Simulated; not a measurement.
# HfO2, HSE06: a self-consistent calculation at fixed positions

Program: an electronic-structure code (development build), plane waves with its own PAW datasets. The cell matches entry 9009016 of the Crystallography Open Database, at 1.022 times its volume per atom.

## Input

Lengths are in Å, energies in eV and positions fractional. Keys for the starting density, mixing and convergence are left out.

```yaml
crystal:
  lattice:
    - [0.0, 2.576275, 2.576275]
    - [2.576275, 0.0, 2.576275]
    - [2.576275, 2.576275, 0.0]
  atoms:
    - { symbol: Hf, position: [0.0, 0.0, 0.0] }
    - { symbol: O, position: [0.25, 0.25, 0.25] }
    - { symbol: O, position: [0.75, 0.75, 0.75] }
kpoints:
  mp_grid: { grid: [4, 4, 4], shift: [0, 0, 0] }
magnetization:
  spin_polarized: false
scf:
  occupations: { method: fermi_dirac }
hamiltonian:
  pseudopotentials: { kind: paw }
  xc: hse06
basis:
  ecutwfc: 420
```

## Result

The hybrid ran on the mesh above. Its free energy and density were then corrected to a 6×6×6 mesh, by adding the change that a PBE run showed between the two meshes.

- Free energy: -16861.5457 eV per cell, -5620.5152 eV per atom (its zero depends on the PAW datasets)
- Valence electrons: 38
- k-points at the start of the run: 8
- Spin: not polarised

Electrons near each atom are the smooth valence density's integral over a sphere (radii in Å: Hf 1.40, O 0.95). The spheres may overlap, only waves up to 11 Å⁻¹ are summed, and the values aren't ionic charges.

| Atom | Electrons |
|---|---|
| Hf 1 | 23.90 |
| O 2 | 5.82 |
| O 3 | 5.82 |

Long-wave Fourier components of the smooth valence density, as its integral over the cell times exp(-iG·r), in electrons:

| h k l | d, Å | Re | Im |
|---|---|---|---|
| 0 0 1 | 2.975 | 17.2 | 0.00 |
| 0 1 0 | 2.975 | 17.2 | 0.00 |
| 1 0 0 | 2.975 | 17.2 | 0.00 |
| 1 1 1 | 2.975 | 17.2 | 0.00 |
| 0 1 1 | 2.576 | 7.30 | 0.00 |
| 1 0 1 | 2.576 | 7.30 | 0.00 |
| 1 1 0 | 2.576 | 7.30 | 0.00 |
| 0 1 -1 | 1.822 | 16.1 | 0.00 |
| 1 0 -1 | 1.822 | 16.1 | 0.00 |
| 1 1 2 | 1.822 | 16.1 | 0.00 |
| 1 2 1 | 1.822 | 16.1 | 0.00 |
| 1 -1 0 | 1.822 | 16.1 | 0.00 |
| 2 1 1 | 1.822 | 16.1 | 0.00 |
| 1 2 2 | 1.554 | 8.37 | 0.00 |

This state isn't known to be the ground state.
